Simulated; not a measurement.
# Sc2Zn4, a composed functional: a self-consistent calculation at fixed positions

Program: an electronic-structure code (development build), plane waves with its own PAW datasets. The cell is a known structure type with other elements put in, then strained and with its atoms displaced. It was generated, and needn't be a real material.

## Input

Lengths are in Å, energies in eV and positions fractional. Keys for the starting density, mixing and convergence are left out.

```yaml
crystal:
  lattice:
    - [-0.014547, 3.646707, 3.659206]
    - [3.634932, -0.004172, 3.648831]
    - [3.704271, 3.705671, -0.073511]
  atoms:
    - { symbol: Sc, position: [0.974353, 0.999896, 0.001279] }
    - { symbol: Sc, position: [0.262789, 0.228151, 0.251817] }
    - { symbol: Zn, position: [0.619901, 0.607718, 0.625292] }
    - { symbol: Zn, position: [0.114579, 0.639921, 0.623059] }
    - { symbol: Zn, position: [0.631165, 0.627033, 0.130415] }
    - { symbol: Zn, position: [0.646195, 0.107774, 0.626437] }
kpoints:
  mp_grid: { grid: [4, 4, 4], shift: [0.0, 0.0, 0.0] }
magnetization:
  spin_polarized: false
scf:
  occupations: { method: fermi_dirac }
  lower_state_search: "off"
hamiltonian:
  pseudopotentials: { kind: paw }
  xc: { exchange: rpw86, correlation: lyp }
basis:
  ecutwfc: 420
```

## Result

- Free energy: -17709.1978 eV per cell, -2951.5330 eV per atom (its zero depends on the PAW datasets)
- Energy extrapolated to zero smearing: -17709.1019 eV per cell
- Valence electrons: 70
- k-points at the start of the run: 36
- Spin: not polarised

Electrons near each atom are the smooth valence density's integral over a sphere (radii in Å: Sc 1.40, Zn 1.40). The spheres may overlap, only waves up to 11 Å⁻¹ are summed, and the values aren't ionic charges.

| Atom | Electrons |
|---|---|
| Sc 1 | 9.60 |
| Sc 2 | 9.59 |
| Zn 3 | 11.51 |
| Zn 4 | 11.50 |
| Zn 5 | 11.50 |
| Zn 6 | 11.52 |

Long-wave Fourier components of the smooth valence density, as its integral over the cell times exp(-iG·r), in electrons:

| h k l | d, Å | Re | Im |
|---|---|---|---|
| 0 0 1 | 4.329 | -6.29 | 5.63 |
| 1 0 0 | 4.238 | -5.21 | 8.66 |
| 0 1 0 | 4.222 | -4.04 | 6.72 |
| 1 1 1 | 4.216 | -8.35 | -2.81 |
| 1 1 0 | 3.690 | 1.26 | 0.88 |
| 1 0 1 | 3.678 | -1.16 | 1.89 |
| 0 1 1 | 3.676 | -0.20 | -0.96 |
| 1 0 -1 | 2.634 | 11.0 | -0.52 |
| 0 1 -1 | 2.627 | 11.0 | -0.16 |
| 1 1 2 | 2.619 | 11.2 | 0.51 |
| 2 1 1 | 2.583 | 10.6 | -2.42 |
| 1 -1 0 | 2.581 | 11.0 | -0.47 |
| 1 2 1 | 2.575 | 10.9 | -2.22 |
| 1 1 -1 | 2.251 | 13.9 | -15.0 |

This state isn't known to be the ground state.
